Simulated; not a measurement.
# Ni4Mg2, PBE: a self-consistent calculation at fixed positions

Program: an electronic-structure code (development build), plane waves with its own PAW datasets. The cell is a known structure type with other elements put in, at an estimated volume. It was generated, and needn't be a real material.

## Input

Lengths are in Å, energies in eV and positions fractional. Keys for the starting density, mixing and convergence are left out.

```yaml
crystal:
  lattice:
    - [0.0, 3.276379, 3.276379]
    - [3.276379, 0.0, 3.276379]
    - [3.276379, 3.276379, 0.0]
  atoms:
    - { symbol: Ni, position: [0.625, 0.625, 0.625] }
    - { symbol: Ni, position: [0.125, 0.625, 0.625] }
    - { symbol: Ni, position: [0.625, 0.625, 0.125] }
    - { symbol: Ni, position: [0.625, 0.125, 0.625] }
    - { symbol: Mg, position: [0.0, 0.0, 0.0] }
    - { symbol: Mg, position: [0.25, 0.25, 0.25] }
kpoints:
  mp_grid: { grid: [5, 5, 5], shift: [0.0, 0.0, 0.0] }
magnetization:
  spin_polarized: false
scf:
  occupations: { method: tetrahedron }
  lower_state_search: "off"
hamiltonian:
  pseudopotentials: { kind: paw }
  xc: pbe
basis:
  ecutwfc: 420
```

## Result

- Free energy: -27207.2321 eV per cell, -4534.5387 eV per atom (its zero depends on the PAW datasets)
- Valence electrons: 92
- k-points at the start of the run: 10
- Spin: not polarised

Electrons near each atom are the smooth valence density's integral over a sphere (radii in Å: Ni 1.38, Mg 1.40). The spheres may overlap, only waves up to 11 Å⁻¹ are summed, and the values aren't ionic charges.

| Atom | Electrons |
|---|---|
| Ni 1 | 18.17 |
| Ni 2 | 18.17 |
| Ni 3 | 18.17 |
| Ni 4 | 18.17 |
| Mg 5 | 9.30 |
| Mg 6 | 9.30 |

Long-wave Fourier components of the smooth valence density, as the integral over the cell of the density times exp(-iG·r), in electrons:

| h k l | d, Å | Re | Im |
|---|---|---|---|
| 0 0 1 | 3.783 | -13.3 | 13.3 |
| 0 1 0 | 3.783 | -13.3 | 13.3 |
| 1 0 0 | 3.783 | -13.3 | 13.3 |
| 1 1 1 | 3.783 | -13.3 | -13.3 |
| 0 1 -1 | 2.317 | 12.5 | 0.00 |
| 1 0 -1 | 2.317 | 12.5 | 0.00 |
| 1 1 2 | 2.317 | 12.5 | 0.00 |
| 1 2 1 | 2.317 | 12.5 | 0.00 |
| 1 -1 0 | 2.317 | 12.5 | 0.00 |
| 2 1 1 | 2.317 | 12.5 | 0.00 |
| 0 1 2 | 1.976 | 20.3 | 20.3 |
| 0 2 1 | 1.976 | 20.3 | 20.3 |
| 1 0 2 | 1.976 | 20.3 | 20.3 |
| 1 1 -1 | 1.976 | 20.3 | -20.3 |

This state isn't known to be the ground state. Spin polarisation was switched off, and a magnetic state may lie much lower.
